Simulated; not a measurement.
# Ag8Ni2Er2, r2SCAN: a self-consistent calculation at fixed positions

Program: an electronic-structure code (development build), plane waves with its own PAW datasets. The cell is a known structure type with other elements put in, at an estimated volume. It was generated, and needn't be a real material.

## Input

Lengths are in Å, energies in eV and positions fractional. Keys for the starting density, mixing and convergence are left out.

```yaml
crystal:
  lattice:
    - [4.189235, 0.0, 0.0]
    - [2.094617, -7.895708, 0.0]
    - [0.0, 0.0, -6.749323]
  atoms:
    - { symbol: Ag, position: [0.5, 0.0, 0.0] }
    - { symbol: Ag, position: [0.5, 0.0, 0.5] }
    - { symbol: Ni, position: [0.77329, 0.45342, 0.75] }
    - { symbol: Ni, position: [0.22671, 0.54658, 0.25] }
    - { symbol: Ag, position: [0.31135, 0.3773, 0.9506] }
    - { symbol: Ag, position: [0.68865, 0.6227, 0.4506] }
    - { symbol: Ag, position: [0.68865, 0.6227, 0.0494] }
    - { symbol: Ag, position: [0.31135, 0.3773, 0.5494] }
    - { symbol: Er, position: [0.11786, 0.76428, 0.75] }
    - { symbol: Er, position: [0.88214, 0.23572, 0.25] }
    - { symbol: Ag, position: [0.92409, 0.15182, 0.75] }
    - { symbol: Ag, position: [0.07591, 0.84818, 0.25] }
kpoints:
  mp_grid: { grid: [5, 3, 3], shift: [0.0, 0.0, 0.5] }
magnetization:
  spin_polarized: false
scf:
  occupations: { method: fermi_dirac }
  lower_state_search: standard
hamiltonian:
  pseudopotentials: { kind: paw }
  xc: r2scan
basis:
  ecutwfc: 500
```

## Result

- Free energy: -96715.0722 eV per cell, -8059.5894 eV per atom (its zero depends on the PAW datasets)
- Energy extrapolated to zero smearing: -96714.6017 eV per cell
- Valence electrons: 232
- k-points at the start of the run: 16
- Spin: not polarised

Electrons near each atom are the smooth valence density's integral over a sphere (radii in Å: Ag 1.40, Ni 1.38, Er 1.40). The spheres may overlap, only waves up to 11 Å⁻¹ are summed, and the values aren't ionic charges.

| Atom | Electrons |
|---|---|
| Ag 1 | 18.04 |
| Ag 2 | 18.04 |
| Ni 3 | 17.91 |
| Ni 4 | 17.91 |
| Ag 5 | 18.30 |
| Ag 6 | 18.30 |
| Ag 7 | 18.30 |
| Ag 8 | 18.30 |
| Er 9 | 19.90 |
| Er 10 | 19.90 |
| Ag 11 | 18.14 |
| Ag 12 | 18.14 |

Long-wave Fourier components of the smooth valence density, as its integral over the cell times exp(-iG·r), in electrons:

| h k l | d, Å | Re | Im |
|---|---|---|---|
| 0 1 0 | 7.896 | -24.2 | 0.00 |
| 0 1 1 | 5.130 | 13.0 | 0.00 |
| 0 1 -1 | 5.130 | -13.0 | 0.00 |
| 1 1 0 | 4.049 | 3.60 | 0.00 |
| 1 0 0 | 4.049 | 3.60 | 0.00 |
| 0 2 0 | 3.948 | 14.0 | 0.00 |
| 1 0 1 | 3.472 | -4.57 | 0.00 |
| 1 0 -1 | 3.472 | 4.57 | 0.00 |
| 1 1 1 | 3.472 | 4.57 | 0.00 |
| 1 1 -1 | 3.472 | -4.57 | 0.00 |
| 0 2 1 | 3.408 | -12.2 | 0.00 |
| 0 2 -1 | 3.408 | 12.2 | 0.00 |
| 0 0 2 | 3.375 | -15.4 | 0.00 |
| 1 -1 0 | 3.278 | -4.56 | 0.00 |

This state isn't known to be the ground state.
